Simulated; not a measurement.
# Ce2H2Ge2Co2, PBE: a self-consistent calculation at fixed positions

Program: an electronic-structure code (development build), plane waves with its own PAW datasets. The cell is strained, with displaced atoms. It was generated, and needn't be a real material.

## Input

Lengths are in Å, energies in eV and positions fractional. Keys for the starting density, mixing and convergence are left out.

```yaml
crystal:
  lattice:
    - [4.162895, -0.005171, 0.004705]
    - [-0.005171, 4.166873, 0.000953]
    - [0.009009, 0.001825, 7.919624]
  atoms:
    - { symbol: Ce, position: [0.252971, 0.242407, 0.66836] }
    - { symbol: Ce, position: [0.745141, 0.745843, 0.335511] }
    - { symbol: H, position: [0.244825, 0.754098, 0.496726] }
    - { symbol: H, position: [0.750017, 0.243378, 0.496737] }
    - { symbol: Ge, position: [0.252632, 0.247523, 0.169454] }
    - { symbol: Ge, position: [0.75321, 0.754887, 0.83738] }
    - { symbol: Co, position: [0.761577, 0.256, 0.00443] }
    - { symbol: Co, position: [0.24526, 0.751097, 0.996353] }
kpoints:
  mp_grid: { grid: [4, 4, 3], shift: [0.5, 0.0, 0.0] }
magnetization:
  spin_polarized: false
scf:
  occupations: { method: gaussian, width: 0.0181 }
  lower_state_search: "off"
hamiltonian:
  pseudopotentials: { kind: paw }
  xc: pbe
basis:
  ecutwfc: 420
```

## Result

- Free energy: -32029.2675 eV per cell, -4003.6584 eV per atom (its zero depends on the PAW datasets)
- Energy extrapolated to zero smearing: -32029.2670 eV per cell
- Valence electrons: 88
- k-points at the start of the run: 24
- Spin: not polarised

Electrons near each atom are the smooth valence density's integral over a sphere (radii in Å: Ce 1.40, H 0.66, Ge 1.40, Co 1.39). The spheres may overlap, only waves up to 11 Å⁻¹ are summed, and the values aren't ionic charges.

| Atom | Electrons |
|---|---|
| Ce 1 | 9.21 |
| Ce 2 | 9.22 |
| H 3 | 0.65 |
| H 4 | 0.65 |
| Ge 5 | 13.08 |
| Ge 6 | 13.10 |
| Co 7 | 16.63 |
| Co 8 | 16.63 |

Long-wave Fourier components of the smooth valence density, as its integral over the cell times exp(-iG·r), in electrons:

| h k l | d, Å | Re | Im |
|---|---|---|---|
| 0 0 1 | 7.920 | 33.5 | -0.28 |
| 0 1 0 | 4.167 | 0.30 | 0.02 |
| 1 0 0 | 4.163 | 1.21 | -0.03 |
| 0 0 2 | 3.960 | 12.3 | 0.58 |
| 0 1 1 | 3.688 | -9.03 | 0.83 |
| 1 0 1 | 3.688 | -5.73 | 0.62 |
| 0 1 -1 | 3.687 | 8.44 | -0.28 |
| 1 0 -1 | 3.681 | 8.90 | -0.15 |
| 1 -1 0 | 2.949 | 1.47 | -0.52 |
| 1 1 0 | 2.941 | -1.49 | -0.94 |
| 1 0 2 | 2.872 | -20.9 | 1.07 |
| 0 1 2 | 2.871 | -25.4 | 0.79 |
| 0 1 -2 | 2.870 | 24.2 | 1.00 |
| 1 0 -2 | 2.866 | 23.7 | 0.62 |

This state isn't known to be the ground state.
